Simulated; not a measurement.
# Ru4Te8, r2SCAN: a self-consistent calculation at fixed positions

Program: an electronic-structure code (development build), plane waves with its own PAW datasets. The cell is a crystal's, with a point defect. It was generated, and needn't be a real material.

## Input

Lengths are in Å, energies in eV and positions fractional. Keys for the starting density, mixing and convergence are left out.

```yaml
crystal:
  lattice:
    - [6.389137, 0.0118, 0.04489]
    - [0.0118, 6.283703, 0.022837]
    - [0.04489, 0.022837, 6.269403]
  atoms:
    - { symbol: Ru, position: [0.020029, 0.996689, 0.984324] }
    - { symbol: Ru, position: [0.47653, 0.994908, 0.478859] }
    - { symbol: Ru, position: [0.49506, 0.528666, 0.021646] }
    - { symbol: Te, position: [0.999415, 0.501602, 0.512109] }
    - { symbol: Te, position: [0.38226, 0.391569, 0.39036] }
    - { symbol: Te, position: [0.095023, 0.646795, 0.849186] }
    - { symbol: Te, position: [0.902745, 0.105886, 0.640072] }
    - { symbol: Te, position: [0.62246, 0.899153, 0.142804] }
    - { symbol: Te, position: [0.623208, 0.629918, 0.634329] }
    - { symbol: Ru, position: [0.887785, 0.353244, 0.118845] }
    - { symbol: Te, position: [0.121963, 0.889589, 0.404893] }
    - { symbol: Te, position: [0.414387, 0.110686, 0.884439] }
kpoints:
  mp_grid: { grid: [3, 3, 3], shift: [0.0, 0.0, 0.5] }
magnetization:
  spin_polarized: false
scf:
  occupations: { method: methfessel_paxton, width: 0.0255 }
  lower_state_search: "off"
hamiltonian:
  pseudopotentials: { kind: paw }
  xc: r2scan
basis:
  ecutwfc: 500
```

## Result

- Free energy: -79511.2233 eV per cell, -6625.9353 eV per atom (its zero depends on the PAW datasets)
- Energy extrapolated to zero smearing: -79511.2231 eV per cell
- Valence electrons: 192
- k-points at the start of the run: 14
- Spin: not polarised

Electrons near each atom are the smooth valence density's integral over a sphere (radii in Å: Ru 1.40, Te 1.40). The spheres may overlap, only waves up to 11 Å⁻¹ are summed, and the values aren't ionic charges.

| Atom | Electrons |
|---|---|
| Ru 1 | 15.58 |
| Ru 2 | 15.63 |
| Ru 3 | 15.24 |
| Te 4 | 14.66 |
| Te 5 | 14.37 |
| Te 6 | 14.54 |
| Te 7 | 14.53 |
| Te 8 | 14.50 |
| Te 9 | 14.37 |
| Ru 10 | 14.98 |
| Te 11 | 14.57 |
| Te 12 | 14.35 |

Long-wave Fourier components of the smooth valence density, as its integral over the cell times exp(-iG·r), in electrons:

| h k l | d, Å | Re | Im |
|---|---|---|---|
| 1 0 0 | 6.389 | 1.21 | -1.69 |
| 0 1 0 | 6.284 | 6.70 | 4.20 |
| 0 0 1 | 6.269 | -2.15 | 3.03 |
| 1 0 1 | 4.506 | -0.87 | 14.8 |
| 1 1 0 | 4.488 | 2.33 | -4.02 |
| 1 -1 0 | 4.472 | -0.60 | -0.79 |
| 0 1 1 | 4.454 | -2.93 | -2.65 |
| 1 0 -1 | 4.443 | -0.93 | -3.40 |
| 0 1 -1 | 4.422 | 6.88 | -2.67 |
| 1 1 1 | 3.676 | 10.6 | 1.11 |
| 1 -1 1 | 3.649 | 13.6 | 3.84 |
| 1 -1 -1 | 3.632 | 1.65 | 0.97 |
| 1 1 -1 | 3.623 | 14.4 | -2.48 |
| 2 0 0 | 3.194 | 55.1 | 0.29 |

This state isn't known to be the ground state.
